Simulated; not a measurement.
# Ge4Se4, PBE: a self-consistent calculation at fixed positions

Program: an electronic-structure code (development build), plane waves with its own PAW datasets. The cell is disordered. It was generated, and needn't be a real material.

## Input

Lengths are in Å, energies in eV and positions fractional. Keys for the starting density, mixing and convergence are left out.

```yaml
crystal:
  lattice:
    - [6.477176, -0.842637, -1.319075]
    - [-0.595106, 5.729853, -0.392461]
    - [0.751044, 0.749986, 5.164796]
  atoms:
    - { symbol: Ge, position: [0.262529, 0.834371, 0.537859] }
    - { symbol: Ge, position: [0.469009, 0.692898, 0.113452] }
    - { symbol: Ge, position: [0.900837, 0.456316, 0.396214] }
    - { symbol: Ge, position: [0.492497, 0.194174, 0.183949] }
    - { symbol: Se, position: [0.116115, 0.218216, 0.818695] }
    - { symbol: Se, position: [0.517861, 0.473333, 0.638771] }
    - { symbol: Se, position: [0.872641, 0.954942, 0.320487] }
    - { symbol: Se, position: [0.924043, 0.686609, 0.881944] }
kpoints:
  mp_grid: { grid: [3, 3, 4], shift: [0.5, 0.5, 0.5] }
magnetization:
  spin_polarized: false
scf:
  occupations: { method: fermi_dirac }
  lower_state_search: "off"
hamiltonian:
  pseudopotentials: { kind: paw }
  xc: pbe
basis:
  ecutwfc: 420
```

## Result

- Free energy: -39053.3356 eV per cell, -4881.6670 eV per atom (its zero depends on the PAW datasets)
- Energy extrapolated to zero smearing: -39053.2533 eV per cell
- Valence electrons: 120
- k-points at the start of the run: 18
- Spin: not polarised

Electrons near each atom are the smooth valence density's integral over a sphere (radii in Å: Ge 1.40, Se 1.40). The spheres may overlap, only waves up to 11 Å⁻¹ are summed, and the values aren't ionic charges.

| Atom | Electrons |
|---|---|
| Ge 1 | 12.49 |
| Ge 2 | 12.45 |
| Ge 3 | 12.49 |
| Ge 4 | 12.48 |
| Se 5 | 14.68 |
| Se 6 | 14.75 |
| Se 7 | 14.77 |
| Se 8 | 14.72 |

Long-wave Fourier components of the smooth valence density, as its integral over the cell times exp(-iG·r), in electrons:

| h k l | d, Å | Re | Im |
|---|---|---|---|
| 1 0 0 | 6.499 | 3.73 | 0.78 |
| 0 1 0 | 5.637 | -8.69 | 7.95 |
| 0 0 1 | 5.253 | -6.12 | -3.31 |
| 1 -1 0 | 4.781 | 13.4 | -11.1 |
| 1 0 -1 | 4.216 | -18.1 | -10.6 |
| 1 0 1 | 3.966 | 13.1 | 9.71 |
| 0 1 1 | 3.933 | 3.23 | -14.6 |
| 1 1 0 | 3.877 | 6.03 | -4.94 |
| 0 1 -1 | 3.759 | 0.45 | 14.2 |
| 1 -1 -1 | 3.694 | 3.90 | -9.59 |
| 1 -1 1 | 3.396 | 15.4 | 18.6 |
| 2 0 0 | 3.250 | 31.1 | 22.6 |
| 1 1 -1 | 3.128 | -30.3 | 6.85 |
| 1 1 1 | 3.111 | -6.76 | 4.06 |

This state isn't known to be the ground state.
